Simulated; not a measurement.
# Sr7S8, r2SCAN: a self-consistent calculation at fixed positions

Program: an electronic-structure code (development build), plane waves with its own PAW datasets. The cell is a crystal's, with a point defect. It was generated, and needn't be a real material.

## Input

Lengths are in Å, energies in eV and positions fractional. Keys for the starting density, mixing and convergence are left out.

```yaml
crystal:
  lattice:
    - [0.0, 5.98230438, 5.98230438]
    - [5.98230438, 0.0, 5.98230438]
    - [5.98230438, 5.98230438, 0.0]
  atoms:
    - { symbol: Sr, position: [0.0, 0.0, 0.5] }
    - { symbol: Sr, position: [0.0, 0.5, 0.0] }
    - { symbol: Sr, position: [0.0, 0.5, 0.5] }
    - { symbol: Sr, position: [0.5, 0.0, 0.0] }
    - { symbol: Sr, position: [0.5, 0.0, 0.5] }
    - { symbol: Sr, position: [0.5, 0.5, 0.0] }
    - { symbol: Sr, position: [0.5, 0.5, 0.5] }
    - { symbol: S, position: [0.25, 0.25, 0.25] }
    - { symbol: S, position: [0.25, 0.25, 0.75], spin: 0.1667 }
    - { symbol: S, position: [0.25, 0.75, 0.25], spin: 0.1667 }
    - { symbol: S, position: [0.25, 0.75, 0.75], spin: 0.1667 }
    - { symbol: S, position: [0.75, 0.25, 0.25], spin: 0.1667 }
    - { symbol: S, position: [0.75, 0.25, 0.75], spin: 0.1667 }
    - { symbol: S, position: [0.75, 0.75, 0.25], spin: 0.1667 }
    - { symbol: S, position: [0.75, 0.75, 0.75] }
kpoints:
  mp_grid: { grid: [3, 3, 3], shift: [0.0, 0.0, 0.0] }
magnetization:
  spin_polarized: true
scf:
  occupations: { method: gaussian, width: 0.0143 }
hamiltonian:
  pseudopotentials: { kind: paw }
  xc: r2scan
basis:
  ecutwfc: 500
total_charge: -1
```

## Result

- Free energy: -32158.7638 eV per cell, -2143.9176 eV per atom (its zero depends on the PAW datasets)
- Energy extrapolated to zero smearing: -32158.7629 eV per cell
- Valence electrons: 119
- k-points at the start of the run: 4
- Spin: collinear
- Total spin moment of the cell: about 1.0 μB

Electrons near each atom are the smooth valence density's integral over a sphere (radii in Å: Sr 1.40, S 1.32). The spheres may overlap, only waves up to 11 Å⁻¹ are summed, and the values aren't ionic charges. The spin moments are the program's own, from other spheres that don't overlap.

| Atom | Electrons | Spin moment, μB |
|---|---|---|
| Sr 1 | 8.04 | 0.00 |
| Sr 2 | 8.04 | 0.00 |
| Sr 3 | 8.04 | 0.00 |
| Sr 4 | 8.04 | 0.00 |
| Sr 5 | 8.04 | 0.00 |
| Sr 6 | 8.04 | 0.00 |
| Sr 7 | 8.07 | 0.01 |
| S 8 | 5.43 | 0.00 |
| S 9 | 5.34 | 0.14 |
| S 10 | 5.34 | 0.14 |
| S 11 | 5.34 | 0.14 |
| S 12 | 5.34 | 0.14 |
| S 13 | 5.34 | 0.14 |
| S 14 | 5.34 | 0.14 |
| S 15 | 5.43 | 0.00 |

Long-wave Fourier components of the smooth valence density, as its integral over the cell times exp(-iG·r), in electrons:

| h k l | d, Å | Re | Im |
|---|---|---|---|
| 0 1 0 | 6.908 | -8.19 | 0.00 |
| 1 0 0 | 6.908 | -8.19 | 0.00 |
| 0 0 1 | 6.908 | -8.19 | 0.00 |
| 1 1 1 | 6.908 | -8.19 | 0.00 |
| 0 1 1 | 5.982 | -7.63 | 0.00 |
| 1 0 1 | 5.982 | -7.63 | 0.00 |
| 1 1 0 | 5.982 | -7.63 | 0.00 |
| 1 -1 0 | 4.230 | -6.28 | 0.00 |
| 0 1 -1 | 4.230 | -6.28 | 0.00 |
| 1 0 -1 | 4.230 | -6.28 | 0.00 |
| 1 2 1 | 4.230 | -6.28 | 0.00 |
| 2 1 1 | 4.230 | -6.28 | 0.00 |
| 1 1 2 | 4.230 | -6.28 | 0.00 |
| 0 2 1 | 3.607 | -5.53 | 0.00 |

This state isn't known to be the ground state.
